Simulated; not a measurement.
# Cu4S2O10, PBE +U: a self-consistent calculation at fixed positions

Program: an electronic-structure code (development build), plane waves with its own PAW datasets. The cell is strained, with displaced atoms. It was generated, and needn't be a real material.

## Input

Lengths are in Å, energies in eV and positions fractional. Keys for the starting density, mixing and convergence are left out.

```yaml
crystal:
  lattice:
    - [4.815445, 3.217833, -0.011817]
    - [4.820853, -3.225853, 0.003893]
    - [-0.607429, -3.205284, -6.58651]
  atoms:
    - { symbol: Cu, position: [0.508333, 0.992441, 0.006211], spin: 1.0 }
    - { symbol: Cu, position: [0.027128, 0.470985, 0.003374], spin: 1.0 }
    - { symbol: Cu, position: [0.877746, 0.081759, 0.791009], spin: 1.0 }
    - { symbol: Cu, position: [0.13623, 0.923416, 0.215456], spin: 1.0 }
    - { symbol: S, position: [0.283595, 0.599433, 0.682137], spin: 0.0 }
    - { symbol: S, position: [0.72188, 0.385365, 0.302802], spin: 0.0 }
    - { symbol: O, position: [0.47451, 0.70186, 0.78576], spin: 0.0 }
    - { symbol: O, position: [0.537742, 0.286705, 0.232876], spin: 0.0 }
    - { symbol: O, position: [0.858279, 0.295362, 0.528799], spin: 0.0 }
    - { symbol: O, position: [0.169928, 0.693332, 0.465213], spin: 0.0 }
    - { symbol: O, position: [0.14706, 0.148106, 0.99627], spin: 0.0 }
    - { symbol: O, position: [0.898057, 0.838448, 0.035663], spin: 0.0 }
    - { symbol: O, position: [0.423458, 0.299539, 0.759016], spin: 0.0 }
    - { symbol: O, position: [0.937623, 0.338169, 0.241834], spin: 0.0 }
    - { symbol: O, position: [0.575933, 0.709453, 0.252137], spin: 0.0 }
    - { symbol: O, position: [0.071015, 0.66291, 0.75821], spin: 0.0 }
kpoints:
  mp_grid: { grid: [4, 4, 3], shift: [0.0, 0.0, 0.5] }
magnetization:
  spin_polarized: true
scf:
  occupations: { method: fermi_dirac }
hamiltonian:
  pseudopotentials: { kind: paw }
  xc: pbe
  hubbard:
    projectors: all-electron-ortho-atomic
    sites: [{ species: Cu, l: d, u_eff: 2.08 }]
basis:
  ecutwfc: 420
```

## Result

- Free energy: -33965.6888 eV per cell, -2122.8556 eV per atom (its zero depends on the PAW datasets)
- Energy extrapolated to zero smearing: -33965.6726 eV per cell
- Valence electrons: 148
- k-points at the start of the run: 26
- Spin: collinear
- Total spin moment of the cell: about 2.0 μB

Electrons near each atom are the smooth valence density's integral over a sphere (radii in Å: Cu 1.40, S 1.32, O 0.95). The spheres may overlap, only waves up to 11 Å⁻¹ are summed, and the values aren't ionic charges. The spin moments are the program's own, from other spheres that don't overlap.

| Atom | Electrons | Spin moment, μB |
|---|---|---|
| Cu 1 | 18.65 | -0.51 |
| Cu 2 | 18.91 | 0.58 |
| Cu 3 | 18.39 | 0.57 |
| Cu 4 | 18.84 | 0.58 |
| S 5 | 10.15 | 0.00 |
| S 6 | 10.21 | 0.00 |
| O 7 | 5.85 | 0.01 |
| O 8 | 6.01 | 0.00 |
| O 9 | 5.92 | 0.02 |
| O 10 | 6.01 | 0.02 |
| O 11 | 5.75 | 0.21 |
| O 12 | 5.64 | 0.23 |
| O 13 | 5.89 | 0.00 |
| O 14 | 6.06 | 0.04 |
| O 15 | 5.73 | -0.04 |
| O 16 | 5.98 | 0.06 |

Long-wave Fourier components of the smooth valence density, as its integral over the cell times exp(-iG·r), in electrons:

| h k l | d, Å | Re | Im |
|---|---|---|---|
| 0 0 1 | 6.595 | 42.8 | -2.78 |
| 0 1 0 | 5.058 | 14.7 | -2.83 |
| 1 0 -1 | 5.038 | 11.8 | -2.55 |
| 1 0 0 | 4.876 | 24.5 | -4.42 |
| 0 1 1 | 4.867 | 23.0 | -4.06 |
| 1 1 0 | 4.798 | 10.2 | -1.96 |
| 1 1 -1 | 4.060 | -12.1 | -1.89 |
| 1 1 1 | 3.721 | -53.9 | 1.23 |
| 0 1 -1 | 3.493 | 10.3 | -0.38 |
| 1 0 -2 | 3.477 | 10.2 | -1.24 |
| 1 0 1 | 3.320 | -2.00 | -1.97 |
| 0 1 2 | 3.309 | -4.31 | -2.79 |
| 0 0 2 | 3.297 | -10.4 | -0.90 |
| 1 -1 -1 | 3.222 | 21.2 | 2.41 |

This state isn't known to be the ground state.
